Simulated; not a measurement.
# PbTiO3, a composed functional: a self-consistent calculation at fixed positions

Program: an electronic-structure code (development build), plane waves with its own PAW datasets. The cell matches entry 2107532 of the Crystallography Open Database, at 1.033 times its volume per atom.

## Input

Lengths are in Å, energies in eV and positions fractional. Keys for the starting density, mixing and convergence are left out.

```yaml
crystal:
  lattice:
    - [4.01026107, 0.0, 0.0]
    - [0.0, 4.01026107, 0.0]
    - [0.0, 0.0, 4.01026107]
  atoms:
    - { symbol: Pb, position: [0.0, 0.0, 0.0] }
    - { symbol: Ti, position: [0.5, 0.5, 0.5], spin: 1.0 }
    - { symbol: O, position: [0.0, 0.5, 0.5] }
    - { symbol: O, position: [0.5, 0.0, 0.5] }
    - { symbol: O, position: [0.5, 0.5, 0.0] }
kpoints:
  mp_grid: { grid: [3, 3, 3], shift: [0, 0, 0] }
magnetization:
  spin_polarized: true
scf:
  occupations: { method: fermi_dirac }
hamiltonian:
  pseudopotentials: { kind: paw }
  xc:
    exchange: pbe
    correlation: pbe
    exx: [{ coeff: 0.387, omega: 0.616 }, { coeff: 0.087 }]
basis:
  ecutwfc: 420
```

## Result

The hybrid ran on the mesh above. Its free energy and density were then corrected to a 5×5×5 mesh, by adding the change that a PBE run showed between the two meshes.

- Free energy: -16114.7781 eV per cell, -3222.9556 eV per atom (its zero depends on the PAW datasets)
- Valence electrons: 44
- k-points at the start of the run: 4
- Spin: collinear, with every site's spin moment under 0.01 μB

Electrons near each atom are the smooth valence density's integral over a sphere (radii in Å: Pb 1.40, Ti 1.40, O 0.95). The spheres may overlap, only waves up to 11 Å⁻¹ are summed, and the values aren't ionic charges.

| Atom | Electrons |
|---|---|
| Pb 1 | 11.72 |
| Ti 2 | 11.48 |
| O 3 | 5.72 |
| O 4 | 5.72 |
| O 5 | 5.72 |

Long-wave Fourier components of the smooth valence density, as its integral over the cell times exp(-iG·r), in electrons:

| h k l | d, Å | Re | Im |
|---|---|---|---|
| 0 0 1 | 4.010 | -4.30 | 0.00 |
| 0 1 0 | 4.010 | -4.30 | 0.00 |
| 1 0 0 | 4.010 | -4.30 | 0.00 |
| 0 1 1 | 2.836 | 9.36 | 0.00 |
| 0 1 -1 | 2.836 | 9.36 | 0.00 |
| 1 0 1 | 2.836 | 9.36 | 0.00 |
| 1 0 -1 | 2.836 | 9.36 | 0.00 |
| 1 1 0 | 2.836 | 9.36 | 0.00 |
| 1 -1 0 | 2.836 | 9.36 | 0.00 |
| 1 1 1 | 2.315 | 10.8 | 0.00 |
| 1 1 -1 | 2.315 | 10.8 | 0.00 |
| 1 -1 1 | 2.315 | 10.8 | 0.00 |
| 1 -1 -1 | 2.315 | 10.8 | 0.00 |
| 0 0 2 | 2.005 | 18.2 | 0.00 |

This state isn't known to be the ground state.
